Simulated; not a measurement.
# O8Ce2V2, a composed functional: a self-consistent calculation at fixed positions

Program: an electronic-structure code (development build), plane waves with its own PAW datasets. The cell is a known structure type with other elements put in, at an estimated volume. It was generated, and needn't be a real material.

## Input

Lengths are in Å, energies in eV and positions fractional. Keys for the starting density, mixing and convergence are left out.

```yaml
crystal:
  lattice:
    - [-3.598228, 3.598228, 3.177322]
    - [3.598228, -3.598228, 3.177322]
    - [3.598228, 3.598228, -3.177322]
  atoms:
    - { symbol: O, position: [0.54, 0.35, 0.19] }
    - { symbol: O, position: [0.1, 0.41, 0.31] }
    - { symbol: O, position: [0.16, 0.35, 0.81] }
    - { symbol: O, position: [0.1, 0.79, 0.69] }
    - { symbol: O, position: [0.21, 0.9, 0.31] }
    - { symbol: O, position: [0.65, 0.46, 0.81] }
    - { symbol: O, position: [0.59, 0.9, 0.69] }
    - { symbol: O, position: [0.65, 0.84, 0.19] }
    - { symbol: Ce, position: [0.0, 0.0, 0.0] }
    - { symbol: Ce, position: [0.75, 0.25, 0.5] }
    - { symbol: V, position: [0.5, 0.5, 0.0] }
    - { symbol: V, position: [0.25, 0.75, 0.5] }
kpoints:
  mp_grid: { grid: [4, 4, 4], shift: [0.0, 0.0, 0.0] }
magnetization:
  spin_polarized: false
scf:
  occupations: { method: fermi_dirac, width: 0.1495 }
  lower_state_search: "off"
hamiltonian:
  pseudopotentials: { kind: paw }
  xc: { exchange: { slater: 0.66, rpbe: 0.34 }, correlation: pbe }
basis:
  ecutwfc: 420
```

## Result

- Free energy: -23016.1897 eV per cell, -1918.0158 eV per atom (its zero depends on the PAW datasets)
- Energy extrapolated to zero smearing: -23015.7641 eV per cell
- Valence electrons: 98
- k-points at the start of the run: 13
- Spin: not polarised

Electrons near each atom are the smooth valence density's integral over a sphere (radii in Å: O 0.95, Ce 1.40, V 1.40). The spheres may overlap, only waves up to 11 Å⁻¹ are summed, and the values aren't ionic charges.

| Atom | Electrons |
|---|---|
| O 1 | 5.74 |
| O 2 | 5.74 |
| O 3 | 5.74 |
| O 4 | 5.74 |
| O 5 | 5.74 |
| O 6 | 5.74 |
| O 7 | 5.74 |
| O 8 | 5.74 |
| Ce 9 | 9.37 |
| Ce 10 | 9.37 |
| V 11 | 15.57 |
| V 12 | 15.57 |

Long-wave Fourier components of the smooth valence density, as its integral over the cell times exp(-iG·r), in electrons:

| h k l | d, Å | Re | Im |
|---|---|---|---|
| 0 1 0 | 4.763 | -5.80 | 5.80 |
| 0 1 -1 | 4.763 | -5.80 | -5.80 |
| 1 0 0 | 4.763 | -5.80 | -5.80 |
| 1 0 -1 | 4.763 | -5.80 | 5.80 |
| 1 -1 -1 | 3.598 | 35.5 | 0.00 |
| 1 -1 1 | 3.598 | 35.5 | 0.00 |
| 1 0 -2 | 2.871 | -9.54 | -9.54 |
| 1 -2 0 | 2.871 | -9.54 | 9.54 |
| 2 -1 -1 | 2.871 | -9.54 | -9.54 |
| 0 1 1 | 2.871 | -9.54 | -9.54 |
| 0 1 -2 | 2.871 | -9.54 | 9.54 |
| 1 0 1 | 2.871 | -9.54 | 9.54 |
| 1 -2 1 | 2.871 | -9.54 | -9.54 |
| 2 -1 0 | 2.871 | -9.54 | 9.54 |

This state isn't known to be the ground state.
